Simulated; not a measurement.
# Sm2Se2, PBE +U: a self-consistent calculation at fixed positions

Program: an electronic-structure code (development build), plane waves with its own PAW datasets. The cell is a known structure type with other elements put in, at an estimated volume. It was generated, and needn't be a real material.

## Input

Lengths are in Å, energies in eV and positions fractional. Keys for the starting density, mixing and convergence are left out.

```yaml
crystal:
  lattice:
    - [3.07849783, 3.07849783, 0.0]
    - [-3.07849783, 3.07849783, 0.0]
    - [0.0, 0.0, 6.15699566]
  atoms:
    - { symbol: Sm, position: [0.0, 0.0, 0.0], spin: 2.0 }
    - { symbol: Sm, position: [0.5, 0.5, 0.5], spin: 2.0 }
    - { symbol: Se, position: [0.0, 0.0, 0.5] }
    - { symbol: Se, position: [0.5, 0.5, 0.0] }
kpoints:
  mp_grid: { grid: [4, 4, 3], shift: [0.0, 0.0, 0.5] }
magnetization:
  spin_polarized: true
scf:
  occupations: { method: fermi_dirac }
hamiltonian:
  pseudopotentials: { kind: paw }
  xc: pbe
  hubbard:
    projectors: all-electron-ortho-atomic
    sites: [{ species: Sm, l: f, u_eff: 6.8 }]
basis:
  ecutwfc: 420
```

## Result

- Free energy: -27434.2479 eV per cell, -6858.5620 eV per atom (its zero depends on the PAW datasets)
- Valence electrons: 64
- Spin: collinear
- Total spin moment of the cell: about 12.0 μB

Electrons near each atom are the smooth valence density's integral over a sphere (radii in Å: Sm 1.40, Se 1.40). The spheres may overlap, only waves up to 11 Å⁻¹ are summed, and the values aren't ionic charges. The spin moments are the program's own, from other spheres that don't overlap.

| Atom | Electrons | Spin moment, μB |
|---|---|---|
| Sm 1 | 13.83 | 5.89 |
| Sm 2 | 13.83 | 5.89 |
| Se 3 | 15.17 | -0.06 |
| Se 4 | 15.17 | -0.06 |

Long-wave Fourier components of the smooth valence density, as its integral over the cell times exp(-iG·r), in electrons:

| h k l | d, Å | Re | Im |
|---|---|---|---|
| 1 0 1 | 3.555 | -3.83 | 0.00 |
| 1 0 -1 | 3.555 | -3.83 | 0.00 |
| 0 1 1 | 3.555 | -3.83 | 0.00 |
| 0 1 -1 | 3.555 | -3.83 | 0.00 |
| 0 0 2 | 3.079 | 40.5 | 0.00 |
| 1 1 0 | 3.079 | 40.5 | 0.00 |
| 1 -1 0 | 3.079 | 40.5 | 0.00 |
| 2 0 0 | 2.177 | 28.9 | 0.00 |
| 0 2 0 | 2.177 | 29.0 | 0.00 |
| 1 1 2 | 2.177 | 29.0 | 0.00 |
| 1 1 -2 | 2.177 | 29.0 | 0.00 |
| 1 -1 2 | 2.177 | 29.0 | 0.00 |
| 1 -1 -2 | 2.177 | 29.0 | 0.00 |
| 0 2 1 | 2.052 | 0.04 | 0.00 |

This state isn't known to be the ground state. An open f shell has many self-consistent states, and a run often ends in a higher one.
